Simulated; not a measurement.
# Al4Tb2Ge2Ni, a composed functional: a self-consistent calculation at fixed positions

Program: an electronic-structure code (development build), plane waves with its own PAW datasets. The cell is a slab in vacuum. It was generated, and needn't be a real material.

## Input

Lengths are in Å, energies in eV and positions fractional. Keys for the starting density, mixing and convergence are left out.

```yaml
crystal:
  lattice:
    - [10.302416, 0.0, 0.0]
    - [0.910631, -4.157733, 0.0]
    - [0.0, 0.0, 12.08828]
  atoms:
    - { symbol: Al, position: [0.896951, 0.616657, 0.068398] }
    - { symbol: Al, position: [0.900728, 0.110079, 0.235485] }
    - { symbol: Al, position: [0.140539, 0.46666, 0.004318] }
    - { symbol: Al, position: [0.164375, 0.978701, 0.184995] }
    - { symbol: Tb, position: [0.669047, 0.083172, 0.104496] }
    - { symbol: Tb, position: [0.446014, 0.814308, 0.332121] }
    - { symbol: Ge, position: [0.359389, 0.260745, 0.17023] }
    - { symbol: Ge, position: [0.726984, 0.562231, 0.242148] }
    - { symbol: Ni, position: [0.011084, 0.995038, 0.05504] }
kpoints:
  mp_grid: { grid: [2, 4, 1], shift: [0.0, 0.0, 0.0] }
magnetization:
  spin_polarized: false
scf:
  occupations: { method: methfessel_paxton, width: 0.0609 }
  lower_state_search: "off"
hamiltonian:
  pseudopotentials: { kind: paw }
  xc: { exchange: rpbe, correlation: lyp }
basis:
  ecutwfc: 420
```

## Result

- Free energy: -36492.6243 eV per cell, -4054.7360 eV per atom (its zero depends on the PAW datasets)
- Energy extrapolated to zero smearing: -36492.6245 eV per cell
- Valence electrons: 96
- k-points at the start of the run: 6
- Spin: not polarised

Electrons near each atom are the smooth valence density's integral over a sphere (radii in Å: Al 1.40, Tb 1.40, Ge 1.40, Ni 1.38). The spheres may overlap, only waves up to 11 Å⁻¹ are summed, and the values aren't ionic charges.

| Atom | Electrons |
|---|---|
| Al 1 | 2.28 |
| Al 2 | 2.12 |
| Al 3 | 1.89 |
| Al 4 | 2.07 |
| Tb 5 | 16.96 |
| Tb 6 | 16.84 |
| Ge 7 | 12.90 |
| Ge 8 | 13.15 |
| Ni 9 | 17.90 |

Long-wave Fourier components of the smooth valence density, as its integral over the cell times exp(-iG·r), in electrons:

| h k l | d, Å | Re | Im |
|---|---|---|---|
| 0 0 1 | 12.088 | 35.9 | -65.0 |
| 1 0 0 | 10.064 | -11.2 | 10.3 |
| 1 0 1 | 7.734 | 25.1 | 27.0 |
| 1 0 -1 | 7.734 | 9.19 | -10.8 |
| 0 0 2 | 6.044 | -11.1 | -27.9 |
| 1 0 2 | 5.181 | 34.4 | -13.1 |
| 1 0 -2 | 5.181 | 14.4 | 8.57 |
| 2 0 0 | 5.032 | 5.71 | 2.96 |
| 2 0 1 | 4.646 | 8.22 | -8.85 |
| 2 0 -1 | 4.646 | -6.03 | -14.3 |
| 1 1 0 | 4.170 | 3.52 | -4.00 |
| 0 1 0 | 4.158 | 22.2 | -0.50 |
| 0 0 3 | 4.029 | 3.50 | -13.7 |
| 1 1 1 | 3.942 | 0.76 | 24.8 |

A later search on this cell and these settings reached a state 2.6 meV per atom lower, so the state above isn't the ground state.
